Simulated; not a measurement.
# Os2Si2La, PBE: a self-consistent calculation at fixed positions

Program: an electronic-structure code (development build), plane waves with its own PAW datasets. The cell is strained, with displaced atoms. It was generated, and needn't be a real material.

## Input

Lengths are in Å, energies in eV and positions fractional. Keys for the starting density, mixing and convergence are left out.

```yaml
crystal:
  lattice:
    - [-0.040567, 4.097749, -0.029859]
    - [4.027814, -0.040567, -0.008487]
    - [2.00379, 2.064358, -4.878476]
  atoms:
    - { symbol: Os, position: [0.749064, 0.248191, 0.512925], spin: 2, spin_axis: [-0.7302, 0.59273, 0.33982] }
    - { symbol: Os, position: [0.278604, 0.754778, 0.485391], spin: 2, spin_axis: [0.80707, -0.0784, 0.58523] }
    - { symbol: Si, position: [0.392379, 0.400344, 0.229668] }
    - { symbol: Si, position: [0.656681, 0.60023, 0.736622] }
    - { symbol: La, position: [0.978878, 0.017731, 0.005961] }
kpoints:
  mp_grid: { grid: [5, 5, 4], shift: [0.0, 0.5, 0.5] }
magnetization:
  noncollinear: true
  spin_orbit: false
scf:
  occupations: { method: gaussian, width: 0.1727 }
hamiltonian:
  pseudopotentials: { kind: paw }
  xc: pbe
basis:
  ecutwfc: 420
```

## Result

- Free energy: -30292.9908 eV per cell, -6058.5982 eV per atom (its zero depends on the PAW datasets)
- Energy extrapolated to zero smearing: -30292.9709 eV per cell
- Valence electrons: 51
- k-points at the start of the run: 50
- Spin: spinor wavefunctions, with every site's spin moment under 0.01 μB

Electrons near each atom are the smooth valence density's integral over a sphere (radii in Å: Os 1.40, Si 1.40, La 1.40). The spheres may overlap, only waves up to 11 Å⁻¹ are summed, and the values aren't ionic charges.

| Atom | Electrons |
|---|---|
| Os 1 | 15.32 |
| Os 2 | 15.29 |
| Si 3 | 4.20 |
| Si 4 | 4.54 |
| La 5 | 8.43 |

Long-wave Fourier components of the smooth valence density, as its integral over the cell times exp(-iG·r), in electrons:

| h k l | d, Å | Re | Im |
|---|---|---|---|
| 0 0 1 | 4.859 | -18.2 | -0.38 |
| 1 0 1 | 3.795 | 3.02 | 0.68 |
| 1 0 0 | 3.755 | 1.11 | 1.33 |
| 0 1 1 | 3.726 | 4.88 | -1.07 |
| 0 1 0 | 3.715 | 3.10 | -0.63 |
| 1 -1 0 | 2.901 | -11.9 | 1.96 |
| 1 1 1 | 2.844 | -11.6 | 1.43 |
| 1 0 2 | 2.559 | 4.99 | 0.12 |
| 0 1 2 | 2.530 | 1.45 | -0.32 |
| 1 0 -1 | 2.523 | 6.29 | 0.00 |
| 0 1 -1 | 2.519 | 1.92 | -0.25 |
| 1 -1 1 | 2.499 | 17.5 | -0.50 |
| 1 -1 -1 | 2.483 | 16.6 | -0.38 |
| 1 1 2 | 2.469 | 16.8 | -1.38 |

This state isn't known to be the ground state.
